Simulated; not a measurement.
# O, r2SCAN: a self-consistent calculation at fixed positions

Program: an electronic-structure code (development build), plane waves with its own PAW datasets. The system is an isolated atom, molecule or cluster in a periodic box.

## Input

Lengths are in Å, energies in eV and positions fractional. Keys for the starting density, mixing and convergence are left out.

```yaml
crystal:
  lattice:
    - [10.186935, 0.0, 0.0]
    - [0.0, 11.794201, 0.0]
    - [0.0, 0.0, 8.262262]
  atoms:
    - { symbol: O, position: [0.682184, 0.195744, 0.574742] }
kpoints:
  mp_grid: { grid: [1, 1, 1], shift: [0.0, 0.0, 0.0] }
magnetization:
  spin_polarized: false
scf:
  occupations: { method: fermi_dirac }
  lower_state_search: "off"
hamiltonian:
  pseudopotentials: { kind: paw }
  xc: r2scan
basis:
  ecutwfc: 500
```

## Result

- Free energy: -560.6441 eV per cell, -560.6441 eV per atom (its zero depends on the PAW datasets)
- Energy extrapolated to zero smearing: -560.4532 eV per cell
- Valence electrons: 6
- k-points at the start of the run: 1
- Spin: not polarised

Electrons near each atom are the smooth valence density's integral over a sphere (radii in Å: O 0.95). The spheres may overlap, only waves up to 11 Å⁻¹ are summed, and the values aren't ionic charges.

| Atom | Electrons |
|---|---|
| O 1 | 5.02 |

Long-wave Fourier components of the smooth valence density, as its integral over the cell times exp(-iG·r), in electrons:

| h k l | d, Å | Re | Im |
|---|---|---|---|
| 0 1 0 | 11.794 | 1.96 | -5.51 |
| 1 0 0 | 10.187 | -2.40 | 5.28 |
| 0 0 1 | 8.262 | -5.08 | 2.58 |
| 1 1 0 | 7.709 | 4.07 | 3.93 |
| 1 -1 0 | 7.709 | -5.64 | -0.48 |
| 0 1 1 | 6.767 | 0.71 | 5.52 |
| 0 1 -1 | 6.767 | -4.03 | 3.83 |
| 1 0 1 | 6.417 | -0.24 | -5.51 |
| 1 0 -1 | 6.417 | 4.30 | -3.45 |
| 0 2 0 | 5.897 | -4.22 | -3.42 |
| 1 1 1 | 5.637 | -5.15 | -1.58 |
| 1 1 -1 | 5.637 | -1.77 | -5.08 |
| 1 -1 1 | 5.637 | 4.99 | -2.02 |
| 1 -1 -1 | 5.637 | 4.58 | 2.84 |

This state isn't known to be the ground state.
